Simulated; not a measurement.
# As4Pa2, r2SCAN: a self-consistent calculation at fixed positions

Program: an electronic-structure code (development build), plane waves with its own PAW datasets. The cell is disordered. It was generated, and needn't be a real material.

## Input

Lengths are in Å, energies in eV and positions fractional. Keys for the starting density, mixing and convergence are left out.

```yaml
crystal:
  lattice:
    - [5.427452, -1.550787, 0.833946]
    - [0.530663, 4.747831, 0.089594]
    - [0.014674, -0.83674, 4.949583]
  atoms:
    - { symbol: As, position: [0.140908, 0.291576, 0.726527] }
    - { symbol: As, position: [0.478998, 0.513028, 0.418461] }
    - { symbol: As, position: [0.7123, 0.177092, 0.522773] }
    - { symbol: As, position: [0.779166, 0.308928, 0.064937] }
    - { symbol: Pa, position: [0.988726, 0.721544, 0.475941] }
    - { symbol: Pa, position: [0.379704, 0.888757, 0.924909] }
kpoints:
  mp_grid: { grid: [3, 4, 4], shift: [0.5, 0.0, 0.0] }
magnetization:
  spin_polarized: false
scf:
  occupations: { method: methfessel_paxton, width: 0.0929 }
  lower_state_search: "off"
hamiltonian:
  pseudopotentials: { kind: paw }
  xc: r2scan
basis:
  ecutwfc: 500
```

## Result

- Free energy: -46772.3802 eV per cell, -7795.3967 eV per atom (its zero depends on the PAW datasets)
- Energy extrapolated to zero smearing: -46772.3806 eV per cell
- Valence electrons: 86
- k-points at the start of the run: 26
- Spin: not polarised

Electrons near each atom are the smooth valence density's integral over a sphere (radii in Å: As 1.40, Pa 1.40). The spheres may overlap, only waves up to 11 Å⁻¹ are summed, and the values aren't ionic charges.

| Atom | Electrons |
|---|---|
| As 1 | 14.50 |
| As 2 | 14.45 |
| As 3 | 14.52 |
| As 4 | 14.43 |
| Pa 5 | 9.83 |
| Pa 6 | 9.73 |

Long-wave Fourier components of the smooth valence density, as its integral over the cell times exp(-iG·r), in electrons:

| h k l | d, Å | Re | Im |
|---|---|---|---|
| 1 0 0 | 5.546 | -2.83 | 8.03 |
| 0 0 1 | 4.891 | -14.8 | 5.80 |
| 0 1 0 | 4.682 | -9.84 | -20.4 |
| 1 0 1 | 4.029 | 15.8 | 5.56 |
| 1 -1 0 | 3.848 | -12.1 | 5.16 |
| 0 1 -1 | 3.604 | -0.77 | -8.75 |
| 1 -1 1 | 3.406 | -23.4 | -0.94 |
| 1 0 -1 | 3.390 | -8.82 | -10.2 |
| 1 1 0 | 3.357 | 16.3 | -2.76 |
| 0 1 1 | 3.196 | 13.1 | 5.55 |
| 1 1 1 | 2.792 | -2.59 | -33.4 |
| 2 0 0 | 2.773 | -6.09 | -3.28 |
| 1 -1 -1 | 2.747 | -3.24 | -4.55 |
| 1 1 -1 | 2.744 | -9.81 | -1.92 |

This state isn't known to be the ground state.
